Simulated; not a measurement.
# Ba2O3, r2SCANh: a self-consistent calculation at fixed positions

Program: an electronic-structure code (development build), plane waves with its own PAW datasets. The cell is a known structure type with other elements put in, then strained and with its atoms displaced. It was generated, and needn't be a real material.

## Input

Lengths are in Å, energies in eV and positions fractional. Keys for the starting density, mixing and convergence are left out.

```yaml
crystal:
  lattice:
    - [4.144535, 0.005976, 0.01226]
    - [-2.067092, 3.518906, 0.007942]
    - [0.019188, 0.025432, 6.36676]
  atoms:
    - { symbol: Ba, position: [0.336189, 0.659861, 0.260492] }
    - { symbol: Ba, position: [0.679104, 0.34221, 0.752084] }
    - { symbol: O, position: [0.258655, 0.261069, 0.999276] }
    - { symbol: O, position: [0.75687, 0.008563, 0.002402] }
    - { symbol: O, position: [0.000504, 0.762678, 0.015384] }
kpoints:
  mp_grid: { grid: [3, 3, 2], shift: [0, 0, 0] }
magnetization:
  spin_polarized: false
scf:
  occupations: { method: fermi_dirac }
hamiltonian:
  pseudopotentials: { kind: paw }
  xc: r2scanh
basis:
  ecutwfc: 500
```

## Result

The hybrid ran on the mesh above. Its free energy and density were then corrected to a 5×5×3 mesh, by adding the change that an r2SCAN run showed between the two meshes.

- Free energy: -13627.4084 eV per cell, -2725.4817 eV per atom (its zero depends on the PAW datasets)
- Valence electrons: 38
- k-points at the start of the run: 10
- Spin: not polarised

Electrons near each atom are the smooth valence density's integral over a sphere (radii in Å: Ba 1.40, O 0.95). The spheres may overlap, only waves up to 11 Å⁻¹ are summed, and the values aren't ionic charges.

| Atom | Electrons |
|---|---|
| Ba 1 | 7.66 |
| Ba 2 | 7.67 |
| O 3 | 5.68 |
| O 4 | 5.67 |
| O 5 | 5.64 |

Long-wave Fourier components of the smooth valence density, as its integral over the cell times exp(-iG·r), in electrons:

| h k l | d, Å | Re | Im |
|---|---|---|---|
| 0 0 1 | 6.367 | 16.8 | -0.59 |
| 1 0 0 | 3.576 | 0.30 | 0.22 |
| 1 -1 0 | 3.567 | 0.63 | 0.29 |
| 0 1 0 | 3.522 | -0.18 | -0.25 |
| 0 0 2 | 3.183 | 6.21 | -0.39 |
| 1 0 1 | 3.131 | -2.03 | 0.10 |
| 1 -1 1 | 3.114 | 11.0 | -0.42 |
| 1 -1 -1 | 3.111 | -1.24 | 0.14 |
| 1 0 -1 | 3.106 | 10.9 | 0.36 |
| 0 1 1 | 3.092 | 11.3 | -0.69 |
| 0 1 -1 | 3.071 | -1.98 | -0.39 |
| 1 0 2 | 2.389 | 5.78 | -1.01 |
| 1 -1 2 | 2.377 | 4.57 | -0.04 |
| 1 -1 -2 | 2.374 | 6.59 | 0.23 |

This state isn't known to be the ground state.
